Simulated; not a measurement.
# Au4I4, PBE: a self-consistent calculation at fixed positions

Program: an electronic-structure code (development build), plane waves with its own PAW datasets. The cell matches entry 9008986 of the Crystallography Open Database, at 1.012 times its volume per atom.

## Input

Lengths are in Å, energies in eV and positions fractional. Keys for the starting density, mixing and convergence are left out.

```yaml
crystal:
  lattice:
    - [4.366562, 0.0, 0.0]
    - [0.0, 4.366562, 0.0]
    - [0.0, 0.0, 13.782276]
  atoms:
    - { symbol: Au, position: [0.0, 0.0, 0.0] }
    - { symbol: Au, position: [0.5, 0.0, 0.5] }
    - { symbol: Au, position: [0.5, 0.5, 0.0] }
    - { symbol: Au, position: [0.0, 0.5, 0.5] }
    - { symbol: I, position: [0.25, 0.25, 0.153] }
    - { symbol: I, position: [0.25, 0.25, 0.653] }
    - { symbol: I, position: [0.75, 0.75, 0.347] }
    - { symbol: I, position: [0.75, 0.75, 0.847] }
kpoints:
  mp_grid: { grid: [4, 4, 2], shift: [0.5, 0.5, 0.5] }
magnetization:
  spin_polarized: false
scf:
  occupations: { method: fermi_dirac }
  lower_state_search: "off"
hamiltonian:
  pseudopotentials: { kind: paw }
  xc: pbe
basis:
  ecutwfc: 420
```

## Result

- Free energy: -82649.3792 eV per cell, -10331.1724 eV per atom (its zero depends on the PAW datasets)
- Energy extrapolated to zero smearing: -82649.3792 eV per cell
- Valence electrons: 144
- k-points at the start of the run: 3
- Spin: not polarised

Electrons near each atom are the smooth valence density's integral over a sphere (radii in Å: Au 1.40, I 1.40). The spheres may overlap, only waves up to 11 Å⁻¹ are summed, and the values aren't ionic charges.

| Atom | Electrons |
|---|---|
| Au 1 | 17.82 |
| Au 2 | 17.82 |
| Au 3 | 17.82 |
| Au 4 | 17.82 |
| I 5 | 15.13 |
| I 6 | 15.13 |
| I 7 | 15.13 |
| I 8 | 15.13 |

Long-wave Fourier components of the smooth valence density, as its integral over the cell times exp(-iG·r), in electrons:

| h k l | d, Å | Re | Im |
|---|---|---|---|
| 0 0 2 | 6.891 | 47.9 | 0.00 |
| 0 1 2 | 3.688 | -44.1 | 0.00 |
| 0 1 -2 | 3.688 | 44.1 | 0.00 |
| 1 0 2 | 3.688 | -44.1 | 0.00 |
| 1 0 -2 | 3.688 | 44.1 | 0.00 |
| 0 0 4 | 3.446 | 17.7 | 0.00 |
| 1 1 0 | 3.088 | -41.0 | 0.00 |
| 1 -1 0 | 3.088 | 41.0 | 0.00 |
| 1 1 1 | 3.013 | 46.8 | 0.00 |
| 1 1 -1 | 3.013 | 46.8 | 0.00 |
| 1 -1 1 | 3.013 | 46.8 | 0.00 |
| 1 -1 -1 | 3.013 | 46.8 | 0.00 |
| 1 1 2 | 2.818 | 13.1 | 0.00 |
| 1 1 -2 | 2.818 | 13.1 | 0.00 |

This state isn't known to be the ground state.
